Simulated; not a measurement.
# Hg2Ti2O6, r2SCAN: a self-consistent calculation at fixed positions

Program: an electronic-structure code (development build), plane waves with its own PAW datasets. The cell is a known structure type with other elements put in, at an estimated volume. It was generated, and needn't be a real material.

## Input

Lengths are in Å, energies in eV and positions fractional. Keys for the starting density, mixing and convergence are left out.

```yaml
crystal:
  lattice:
    - [3.908643, 0.0, 0.0]
    - [0.0, 8.229648, 0.0]
    - [0.0, 0.0, 3.786498]
  atoms:
    - { symbol: Hg, position: [0.0, 0.0, 0.0] }
    - { symbol: Hg, position: [0.0, 0.5, 0.0] }
    - { symbol: Ti, position: [0.5, 0.25, 0.5] }
    - { symbol: Ti, position: [0.5, 0.75, 0.5] }
    - { symbol: O, position: [0.5, 0.25, 0.0] }
    - { symbol: O, position: [0.5, 0.75, 0.0] }
    - { symbol: O, position: [0.5, 0.0, 0.5] }
    - { symbol: O, position: [0.5, 0.5, 0.5] }
    - { symbol: O, position: [0.0, 0.25, 0.5] }
    - { symbol: O, position: [0.0, 0.75, 0.5] }
kpoints:
  mp_grid: { grid: [5, 3, 5], shift: [0.5, 0.5, 0.5] }
magnetization:
  spin_polarized: true
  magnetic_field: -3.16
scf:
  occupations: { method: fermi_dirac, width: 0.0431 }
hamiltonian:
  pseudopotentials: { kind: paw }
  xc: r2scan
basis:
  ecutwfc: 500
```

## Result

- Free energy: -36079.3834 eV per cell, -3607.9383 eV per atom (its zero depends on the PAW datasets)
- Energy extrapolated to zero smearing: -36079.3792 eV per cell
- Valence electrons: 100
- k-points at the start of the run: 18
- Spin: collinear, with every site's spin moment under 0.01 μB

Electrons near each atom are the smooth valence density's integral over a sphere (radii in Å: Hg 1.40, Ti 1.40, O 0.95). The spheres may overlap, only waves up to 11 Å⁻¹ are summed, and the values aren't ionic charges.

| Atom | Electrons |
|---|---|
| Hg 1 | 18.19 |
| Hg 2 | 18.19 |
| Ti 3 | 11.88 |
| Ti 4 | 11.88 |
| O 5 | 5.75 |
| O 6 | 5.75 |
| O 7 | 5.63 |
| O 8 | 5.63 |
| O 9 | 5.70 |
| O 10 | 5.70 |

Long-wave Fourier components of the smooth valence density, as its integral over the cell times exp(-iG·r), in electrons:

| h k l | d, Å | Re | Im |
|---|---|---|---|
| 0 2 0 | 4.115 | 2.50 | 0.00 |
| 1 0 0 | 3.909 | 2.46 | 0.00 |
| 0 0 1 | 3.787 | 2.43 | 0.00 |
| 1 2 0 | 2.834 | 28.7 | 0.00 |
| 1 -2 0 | 2.834 | 28.7 | 0.00 |
| 0 2 1 | 2.786 | 28.2 | 0.00 |
| 0 2 -1 | 2.786 | 28.2 | 0.00 |
| 1 0 1 | 2.720 | 27.5 | 0.00 |
| 1 0 -1 | 2.720 | 27.5 | 0.00 |
| 1 2 1 | 2.269 | 29.1 | 0.00 |
| 1 2 -1 | 2.269 | 29.1 | 0.00 |
| 1 -2 1 | 2.269 | 29.1 | 0.00 |
| 1 -2 -1 | 2.269 | 29.1 | 0.00 |
| 0 4 0 | 2.057 | 45.4 | 0.00 |

This state isn't known to be the ground state.
